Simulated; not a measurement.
# Li2Tb2Se4, PBE: a self-consistent calculation at fixed positions

Program: an electronic-structure code (development build), plane waves with its own PAW datasets. The cell is a known structure type with other elements put in, at an estimated volume. It was generated, and needn't be a real material.

## Input

Lengths are in Å, energies in eV and positions fractional. Keys for the starting density, mixing and convergence are left out.

```yaml
crystal:
  lattice:
    - [1.99645501, 3.45796421, 0.0]
    - [5.98936302, -3.45796421, 0.0]
    - [-1.99645401, 1.1526514, 6.60559773]
  atoms:
    - { symbol: Li, position: [0.0, 0.0, 0.0] }
    - { symbol: Li, position: [0.5, 0.5, 0.0] }
    - { symbol: Tb, position: [0.0, 0.5, 0.5], spin: 6.0 }
    - { symbol: Tb, position: [0.5, 0.0, 0.5], spin: -6.0 }
    - { symbol: Se, position: [0.0, 0.24472, 0.73416] }
    - { symbol: Se, position: [0.5, 0.74472, 0.73416] }
    - { symbol: Se, position: [0.0, 0.75528, 0.26584] }
    - { symbol: Se, position: [0.5, 0.25528, 0.26584] }
kpoints:
  mp_grid: { grid: [5, 3, 3], shift: [0.0, 0.5, 0.5] }
magnetization:
  spin_polarized: true
scf:
  occupations: { method: methfessel_paxton, width: 0.1811 }
hamiltonian:
  pseudopotentials: { kind: paw }
  xc: pbe
total_charge: -2
basis:
  ecutwfc: 420
```

## Result

- Free energy: -42165.4885 eV per cell, -5270.6861 eV per atom (its zero depends on the PAW datasets)
- Energy extrapolated to zero smearing: -42165.4899 eV per cell
- Valence electrons: 110
- k-points at the start of the run: 23 (the crystal's symmetry wasn't imposed)
- Spin: collinear
- Total spin moment of the cell: about 0.0 μB

Electrons near each atom are the smooth valence density's integral over a sphere (radii in Å: Li 1.40, Tb 1.40, Se 1.40). The spheres may overlap, only waves up to 11 Å⁻¹ are summed, and the values aren't ionic charges. The spin moments are the program's own, from other spheres that don't overlap.

| Atom | Electrons | Spin moment, μB |
|---|---|---|
| Li 1 | 2.47 | 0.00 |
| Li 2 | 2.47 | 0.00 |
| Tb 3 | 17.10 | 5.57 |
| Tb 4 | 17.10 | -5.57 |
| Se 5 | 15.28 | 0.00 |
| Se 6 | 15.28 | 0.00 |
| Se 7 | 15.28 | 0.00 |
| Se 8 | 15.28 | 0.00 |

Long-wave Fourier components of the smooth valence density, as its integral over the cell times exp(-iG·r), in electrons:

| h k l | d, Å | Re | Im |
|---|---|---|---|
| 0 0 1 | 6.606 | -34.3 | 0.00 |
| 1 -1 0 | 3.406 | -20.1 | 0.00 |
| 1 1 0 | 3.406 | -20.1 | 0.00 |
| 0 2 -1 | 3.406 | -20.1 | 0.00 |
| 0 0 2 | 3.303 | -16.9 | 0.00 |
| 1 -1 1 | 3.265 | -17.6 | 0.00 |
| 1 1 -1 | 3.265 | -17.6 | 0.00 |
| 0 2 0 | 3.265 | -17.6 | 0.00 |
| 1 -1 -1 | 2.836 | 67.4 | 0.00 |
| 1 1 1 | 2.836 | 67.4 | 0.00 |
| 0 2 -2 | 2.836 | 67.5 | 0.00 |
| 1 -1 2 | 2.606 | -10.8 | 0.00 |
| 1 1 -2 | 2.606 | -10.8 | 0.00 |
| 0 2 1 | 2.606 | -10.8 | 0.00 |

This state isn't known to be the ground state. An open f shell has many self-consistent states, and a run often ends in a higher one.
